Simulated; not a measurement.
# P2Be6, PBE: a self-consistent calculation at fixed positions

Program: an electronic-structure code (development build), plane waves with its own PAW datasets. The cell is a known structure type with other elements put in, at an estimated volume. It was generated, and needn't be a real material.

## Input

Lengths are in Å, energies in eV and positions fractional. Keys for the starting density, mixing and convergence are left out.

```yaml
crystal:
  lattice:
    - [2.063509, -1.630727, -3.936279]
    - [-0.000151, 2.630086, -3.936279]
    - [3.3668, 4.260813, 0.0]
  atoms:
    - { symbol: P, position: [0.1985, 0.603, 0.5955] }
    - { symbol: P, position: [0.8015, 0.397, 0.4045] }
    - { symbol: Be, position: [0.4307, 0.8204, 0.2466] }
    - { symbol: Be, position: [0.7489, 0.1841, 0.2466] }
    - { symbol: Be, position: [0.067, 0.5023, 0.2466] }
    - { symbol: Be, position: [0.5693, 0.1796, 0.7534] }
    - { symbol: Be, position: [0.2511, 0.8159, 0.7534] }
    - { symbol: Be, position: [0.933, 0.4977, 0.7534] }
kpoints:
  mp_grid: { grid: [5, 5, 4], shift: [0.0, 0.5, 0.5] }
magnetization:
  spin_polarized: false
scf:
  occupations: { method: fermi_dirac, width: 0.0491 }
  lower_state_search: "off"
hamiltonian:
  pseudopotentials: { kind: paw }
  xc: pbe
basis:
  ecutwfc: 420
```

## Result

- Free energy: -2054.5872 eV per cell, -256.8234 eV per atom (its zero depends on the PAW datasets)
- Energy extrapolated to zero smearing: -2054.5831 eV per cell
- Valence electrons: 22
- k-points at the start of the run: 50
- Spin: not polarised

Electrons near each atom are the smooth valence density's integral over a sphere (radii in Å: P 1.39, Be 1.31). The spheres may overlap, only waves up to 11 Å⁻¹ are summed, and the values aren't ionic charges.

| Atom | Electrons |
|---|---|
| P 1 | 5.82 |
| P 2 | 5.82 |
| Be 3 | 2.42 |
| Be 4 | 2.42 |
| Be 5 | 2.42 |
| Be 6 | 2.42 |
| Be 7 | 2.42 |
| Be 8 | 2.42 |

Long-wave Fourier components of the smooth valence density, as its integral over the cell times exp(-iG·r), in electrons:

| h k l | d, Å | Re | Im |
|---|---|---|---|
| 0 0 1 | 4.692 | -5.48 | 0.00 |
| 1 0 0 | 3.936 | 1.79 | 0.00 |
| 0 1 1 | 3.936 | 1.79 | 0.00 |
| 1 1 0 | 3.936 | 1.79 | 0.00 |
| 0 1 0 | 3.543 | -4.48 | 0.00 |
| 1 0 -1 | 3.543 | -4.49 | 0.00 |
| 1 1 1 | 3.543 | -4.49 | 0.00 |
| 1 0 1 | 2.670 | 1.23 | 0.00 |
| 0 1 2 | 2.670 | 1.23 | 0.00 |
| 1 1 -1 | 2.670 | 1.23 | 0.00 |
| 1 -1 -1 | 2.367 | 1.41 | 0.00 |
| 1 2 1 | 2.367 | 1.42 | 0.00 |
| 2 1 0 | 2.367 | 1.41 | 0.00 |
| 0 0 2 | 2.346 | -0.85 | 0.00 |

This state isn't known to be the ground state.
